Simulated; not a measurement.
# Ho2Au4, PBE: a self-consistent calculation at fixed positions

Program: an electronic-structure code (development build), plane waves with its own PAW datasets. The cell is a known structure type with other elements put in, at an estimated volume. It was generated, and needn't be a real material.

## Input

Lengths are in Å, energies in eV and positions fractional. Keys for the starting density, mixing and convergence are left out.

```yaml
crystal:
  lattice:
    - [0.0, 3.96550569, 3.96550569]
    - [3.96550569, 0.0, 3.96550569]
    - [3.96550569, 3.96550569, 0.0]
  atoms:
    - { symbol: Ho, position: [0.0, 0.0, 0.0], spin: 4.0 }
    - { symbol: Ho, position: [0.25, 0.25, 0.25], spin: -4.0 }
    - { symbol: Au, position: [0.625, 0.625, 0.625], spin: 0.0 }
    - { symbol: Au, position: [0.125, 0.625, 0.625], spin: 0.0 }
    - { symbol: Au, position: [0.625, 0.625, 0.125], spin: 0.0 }
    - { symbol: Au, position: [0.625, 0.125, 0.625], spin: 0.0 }
kpoints:
  mp_grid: { grid: [4, 4, 4], shift: [0.0, 0.0, 0.0] }
magnetization:
  spin_polarized: true
scf:
  occupations: { method: methfessel_paxton, width: 0.0688 }
hamiltonian:
  pseudopotentials: { kind: paw }
  xc: pbe
basis:
  ecutwfc: 420
```

## Result

- Free energy: -75239.2584 eV per cell, -12539.8764 eV per atom (its zero depends on the PAW datasets)
- Energy extrapolated to zero smearing: -75239.2577 eV per cell
- Valence electrons: 118
- k-points at the start of the run: 36 (the crystal's symmetry wasn't imposed)
- Spin: collinear
- Total spin moment of the cell: about 0.0 μB

Electrons near each atom are the smooth valence density's integral over a sphere (radii in Å: Ho 1.40, Au 1.40). The spheres may overlap, only waves up to 11 Å⁻¹ are summed, and the values aren't ionic charges. The spin moments are the program's own, from other spheres that don't overlap.

| Atom | Electrons | Spin moment, μB |
|---|---|---|
| Ho 1 | 18.85 | 3.48 |
| Ho 2 | 18.85 | -3.48 |
| Au 3 | 17.93 | 0.00 |
| Au 4 | 17.93 | 0.00 |
| Au 5 | 17.93 | 0.00 |
| Au 6 | 17.93 | 0.00 |

Long-wave Fourier components of the smooth valence density, as its integral over the cell times exp(-iG·r), in electrons:

| h k l | d, Å | Re | Im |
|---|---|---|---|
| 0 0 1 | 4.579 | -4.77 | 4.78 |
| 0 1 0 | 4.579 | -4.78 | 4.77 |
| 1 0 0 | 4.579 | -4.77 | 4.77 |
| 1 1 1 | 4.579 | -4.78 | -4.78 |
| 0 1 -1 | 2.804 | 25.7 | 0.00 |
| 1 0 -1 | 2.804 | 25.7 | 0.00 |
| 1 1 2 | 2.804 | 25.7 | 0.00 |
| 1 -1 0 | 2.804 | 25.7 | 0.00 |
| 1 2 1 | 2.804 | 25.7 | 0.00 |
| 2 1 1 | 2.804 | 25.7 | 0.00 |
| 0 1 2 | 2.391 | 24.3 | 24.3 |
| 0 2 1 | 2.391 | 24.3 | 24.3 |
| 1 0 2 | 2.391 | 24.3 | 24.3 |
| 1 1 -1 | 2.391 | 24.3 | -24.3 |

This state isn't known to be the ground state. An open f shell has many self-consistent states, and a run often ends in a higher one.
